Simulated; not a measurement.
# B2Al2Sr3, PBE: a self-consistent calculation at fixed positions

Program: an electronic-structure code (development build), plane waves with its own PAW datasets. The cell is a known structure type with other elements put in, then strained and with its atoms displaced. It was generated, and needn't be a real material.

## Input

Lengths are in Å, energies in eV and positions fractional. Keys for the starting density, mixing and convergence are left out.

```yaml
crystal:
  lattice:
    - [-0.084088, 0.091002, 4.775659]
    - [3.952809, 0.123527, -0.07093]
    - [2.306644, 9.329635, -2.244204]
  atoms:
    - { symbol: B, position: [0.359256, 0.634904, 0.723006] }
    - { symbol: B, position: [0.652581, 0.351977, 0.277428] }
    - { symbol: Al, position: [0.424307, 0.068262, 0.862674] }
    - { symbol: Al, position: [0.560969, 0.940234, 0.125571] }
    - { symbol: Sr, position: [0.011008, 0.497717, 0.008403] }
    - { symbol: Sr, position: [0.185714, 0.808059, 0.375982] }
    - { symbol: Sr, position: [0.818978, 0.175006, 0.633994] }
kpoints:
  mp_grid: { grid: [4, 5, 2], shift: [0.5, 0.0, 0.0] }
magnetization:
  spin_polarized: false
scf:
  occupations: { method: cold, width: 0.0607 }
  lower_state_search: "off"
hamiltonian:
  pseudopotentials: { kind: paw }
  xc: pbe
basis:
  ecutwfc: 420
```

## Result

- Free energy: -12017.5580 eV per cell, -1716.7940 eV per atom (its zero depends on the PAW datasets)
- Energy extrapolated to zero smearing: -12017.5581 eV per cell
- Valence electrons: 42
- k-points at the start of the run: 20
- Spin: not polarised

Electrons near each atom are the smooth valence density's integral over a sphere (radii in Å: B 1.15, Al 1.40, Sr 1.40). The spheres may overlap, only waves up to 11 Å⁻¹ are summed, and the values aren't ionic charges.

| Atom | Electrons |
|---|---|
| B 1 | 2.35 |
| B 2 | 2.30 |
| Al 3 | 2.16 |
| Al 4 | 2.11 |
| Sr 5 | 8.07 |
| Sr 6 | 8.02 |
| Sr 7 | 8.03 |

Long-wave Fourier components of the smooth valence density, as its integral over the cell times exp(-iG·r), in electrons:

| h k l | d, Å | Re | Im |
|---|---|---|---|
| 0 0 1 | 9.294 | -0.83 | 0.05 |
| 1 0 0 | 4.666 | 6.78 | -0.61 |
| 0 0 2 | 4.647 | 1.54 | -0.69 |
| 1 0 -1 | 4.577 | 6.03 | 0.07 |
| 0 1 1 | 3.910 | -1.93 | 0.24 |
| 1 0 1 | 3.855 | -2.44 | -0.44 |
| 0 1 0 | 3.811 | -1.49 | 0.01 |
| 1 0 -2 | 3.709 | -2.48 | -0.39 |
| 0 1 2 | 3.427 | -11.7 | 0.71 |
| 0 1 -1 | 3.236 | -11.3 | -1.04 |
| 0 0 3 | 3.098 | 12.8 | -1.57 |
| 1 -1 -1 | 3.098 | 6.54 | -0.49 |
| 1 0 2 | 2.991 | 13.8 | -1.39 |
| 1 1 0 | 2.986 | 6.33 | 0.57 |

This state isn't known to be the ground state.
